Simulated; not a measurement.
# Ni2Ga4Nd2, PBE: a self-consistent calculation at fixed positions

Program: an electronic-structure code (development build), plane waves with its own PAW datasets. The cell is strained, with displaced atoms. It was generated, and needn't be a real material.

## Input

Lengths are in Å, energies in eV and positions fractional. Keys for the starting density, mixing and convergence are left out.

```yaml
crystal:
  lattice:
    - [4.21937, 0.007312, -0.031385]
    - [2.094367, -8.865613, 0.015816]
    - [0.030943, 0.014829, -4.292294]
  atoms:
    - { symbol: Ni, position: [0.37308, 0.166024, 0.493051], spin: 2.0 }
    - { symbol: Ni, position: [0.545679, 0.845548, 0.528589], spin: 2.0 }
    - { symbol: Ga, position: [0.95789, 0.004703, 0.48464] }
    - { symbol: Nd, position: [0.104358, 0.752552, 0.994605], spin: 3.0 }
    - { symbol: Nd, position: [0.860133, 0.27494, 0.022412], spin: 3.0 }
    - { symbol: Ga, position: [0.230197, 0.430613, 0.480074] }
    - { symbol: Ga, position: [0.758869, 0.580999, 0.498543] }
    - { symbol: Ga, position: [0.452205, 0.019118, 0.954826] }
kpoints:
  mp_grid: { grid: [5, 2, 4], shift: [0.0, 0.0, 0.0] }
magnetization:
  spin_polarized: true
scf:
  occupations: { method: fermi_dirac, width: 0.0129 }
hamiltonian:
  pseudopotentials: { kind: paw }
  xc: pbe
basis:
  ecutwfc: 420
```

## Result

- Free energy: -41476.7256 eV per cell, -5184.5907 eV per atom (its zero depends on the PAW datasets)
- Energy extrapolated to zero smearing: -41476.7227 eV per cell
- Valence electrons: 116
- k-points at the start of the run: 22
- Spin: collinear
- Total spin moment of the cell: about 6.9 μB

Electrons near each atom are the smooth valence density's integral over a sphere (radii in Å: Ni 1.38, Ga 1.40, Nd 1.40). The spheres may overlap, only waves up to 11 Å⁻¹ are summed, and the values aren't ionic charges. The spin moments are the program's own, from other spheres that don't overlap.

| Atom | Electrons | Spin moment, μB |
|---|---|---|
| Ni 1 | 17.75 | -0.01 |
| Ni 2 | 17.71 | -0.02 |
| Ga 3 | 12.19 | -0.01 |
| Nd 4 | 11.55 | 3.23 |
| Nd 5 | 11.54 | 3.22 |
| Ga 6 | 12.31 | 0.00 |
| Ga 7 | 12.28 | 0.00 |
| Ga 8 | 12.20 | 0.01 |

Long-wave Fourier components of the smooth valence density, as its integral over the cell times exp(-iG·r), in electrons:

| h k l | d, Å | Re | Im |
|---|---|---|---|
| 0 1 0 | 8.869 | 19.4 | -1.57 |
| 0 2 0 | 4.434 | 1.77 | 0.10 |
| 0 0 1 | 4.292 | -34.1 | 1.64 |
| 1 0 0 | 4.108 | -10.6 | -5.52 |
| 1 1 0 | 4.101 | -26.7 | -5.10 |
| 0 1 -1 | 3.874 | 5.15 | -5.14 |
| 0 1 1 | 3.853 | -3.83 | 3.87 |
| 1 -1 0 | 3.440 | -4.01 | -3.05 |
| 1 2 0 | 3.429 | 1.51 | 1.00 |
| 0 2 -1 | 3.095 | -11.5 | 0.00 |
| 0 2 1 | 3.073 | -13.8 | 1.76 |
| 1 0 1 | 2.991 | 12.6 | -3.93 |
| 1 1 1 | 2.984 | 26.5 | -2.76 |
| 0 3 0 | 2.956 | -9.60 | -1.42 |

This state isn't known to be the ground state. An open f shell has many self-consistent states, and a run often ends in a higher one.
